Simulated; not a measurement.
# KCl, HSE06: a self-consistent calculation at fixed positions

Program: an electronic-structure code (development build), plane waves with its own PAW datasets. The cell is a known structure type with other elements put in, at an estimated volume. It was generated, and needn't be a real material.

## Input

Lengths are in Å, energies in eV and positions fractional. Keys for the starting density, mixing and convergence are left out.

```yaml
crystal:
  lattice:
    - [0.0, 3.108378, 3.108378]
    - [3.108378, 0.0, 3.108378]
    - [3.108378, 3.108378, 0.0]
  atoms:
    - { symbol: K, position: [0.0, 0.0, 0.0] }
    - { symbol: Cl, position: [0.5, 0.5, 0.5] }
kpoints:
  mp_grid: { grid: [3, 3, 3], shift: [0, 0, 0] }
magnetization:
  spin_polarized: false
scf:
  occupations: { method: fermi_dirac, width: 0.0806 }
hamiltonian:
  pseudopotentials: { kind: paw }
  xc: hse06
basis:
  ecutwfc: 420
```

## Result

The hybrid ran on the mesh above. Its free energy and density were then corrected to a 5×5×5 mesh, by adding the change that a PBE run showed between the two meshes.

- Free energy: -2622.8776 eV per cell, -1311.4388 eV per atom (its zero depends on the PAW datasets)
- Valence electrons: 16
- k-points at the start of the run: 4
- Spin: not polarised

Electrons near each atom are the smooth valence density's integral over a sphere (radii in Å: K 1.40, Cl 1.28). The spheres may overlap, only waves up to 11 Å⁻¹ are summed, and the values aren't ionic charges.

| Atom | Electrons |
|---|---|
| K 1 | 7.84 |
| Cl 2 | 6.26 |

Long-wave Fourier components of the smooth valence density, as its integral over the cell times exp(-iG·r), in electrons:

| h k l | d, Å | Re | Im |
|---|---|---|---|
| 1 1 1 | 3.589 | 1.37 | 0.00 |
| 0 1 0 | 3.589 | 1.37 | 0.00 |
| 1 0 0 | 3.589 | 1.37 | 0.00 |
| 0 0 1 | 3.589 | 1.37 | 0.00 |
| 0 1 1 | 3.108 | 8.99 | 0.00 |
| 1 0 1 | 3.108 | 8.99 | 0.00 |
| 1 1 0 | 3.108 | 8.99 | 0.00 |
| 0 1 -1 | 2.198 | 5.31 | 0.00 |
| 1 0 -1 | 2.198 | 5.31 | 0.00 |
| 1 1 2 | 2.198 | 5.31 | 0.00 |
| 1 2 1 | 2.198 | 5.31 | 0.00 |
| 1 -1 0 | 2.198 | 5.31 | 0.00 |
| 2 1 1 | 2.198 | 5.31 | 0.00 |
| 0 1 2 | 1.874 | 1.55 | 0.00 |

This state isn't known to be the ground state.
